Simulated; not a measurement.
# Cl4Bi2Mn2S2, a composed functional: a self-consistent calculation at fixed positions

Program: an electronic-structure code (development build), plane waves with its own PAW datasets. The cell is a known structure type with other elements put in, at an estimated volume. It was generated, and needn't be a real material.

## Input

Lengths are in Å, energies in eV and positions fractional. Keys for the starting density, mixing and convergence are left out.

```yaml
crystal:
  lattice:
    - [3.94879943, 0.0, 0.0]
    - [1.97440022, -6.81767023, 0.0]
    - [0.0, 0.0, -8.77466823]
  atoms:
    - { symbol: Cl, position: [0.34378, 0.31244, 0.43785] }
    - { symbol: Cl, position: [0.65622, 0.68756, 0.93785] }
    - { symbol: Cl, position: [0.65622, 0.68756, 0.56215] }
    - { symbol: Cl, position: [0.34378, 0.31244, 0.06215] }
    - { symbol: Bi, position: [0.29152, 0.41696, 0.75] }
    - { symbol: Bi, position: [0.70848, 0.58304, 0.25] }
    - { symbol: Mn, position: [0.0, 0.0, 0.5] }
    - { symbol: Mn, position: [0.0, 0.0, 0.0] }
    - { symbol: S, position: [0.91903, 0.16194, 0.75] }
    - { symbol: S, position: [0.08097, 0.83806, 0.25] }
kpoints:
  mp_grid: { grid: [5, 3, 2], shift: [0.5, 0.5, 0.0] }
magnetization:
  spin_polarized: false
scf:
  occupations: { method: fermi_dirac }
  lower_state_search: "off"
hamiltonian:
  pseudopotentials: { kind: paw }
  xc:
    exchange: { pbe: { weight: 1.0, kappa: 0.656, mu: 0.1927 } }
    correlation: lda
basis:
  ecutwfc: 420
```

## Result

- Free energy: -38902.7068 eV per cell, -3890.2707 eV per atom (its zero depends on the PAW datasets)
- Energy extrapolated to zero smearing: -38902.4498 eV per cell
- Valence electrons: 100
- k-points at the start of the run: 16
- Spin: not polarised

Electrons near each atom are the smooth valence density's integral over a sphere (radii in Å: Cl 1.28, Bi 1.40, Mn 1.40, S 1.32). The spheres may overlap, only waves up to 11 Å⁻¹ are summed, and the values aren't ionic charges.

| Atom | Electrons |
|---|---|
| Cl 1 | 6.21 |
| Cl 2 | 6.21 |
| Cl 3 | 6.21 |
| Cl 4 | 6.21 |
| Bi 5 | 12.66 |
| Bi 6 | 12.66 |
| Mn 7 | 13.99 |
| Mn 8 | 13.99 |
| S 9 | 5.41 |
| S 10 | 5.41 |

Long-wave Fourier components of the smooth valence density, as its integral over the cell times exp(-iG·r), in electrons:

| h k l | d, Å | Re | Im |
|---|---|---|---|
| 0 1 0 | 6.818 | 1.37 | 0.00 |
| 0 1 1 | 5.384 | 11.7 | 0.00 |
| 0 1 -1 | 5.384 | -11.7 | 0.00 |
| 0 0 2 | 4.387 | 9.70 | 0.00 |
| 1 0 0 | 3.793 | 14.7 | 0.00 |
| 1 1 0 | 3.793 | 14.7 | 0.00 |
| 0 1 2 | 3.689 | 30.9 | 0.00 |
| 0 1 -2 | 3.689 | 30.9 | 0.00 |
| 1 0 1 | 3.482 | 8.83 | 0.00 |
| 1 0 -1 | 3.482 | -8.83 | 0.00 |
| 1 1 1 | 3.482 | -8.83 | 0.00 |
| 1 1 -1 | 3.482 | 8.83 | 0.00 |
| 0 2 0 | 3.409 | 16.7 | 0.00 |
| 0 2 1 | 3.178 | -5.00 | 0.00 |

This state isn't known to be the ground state.
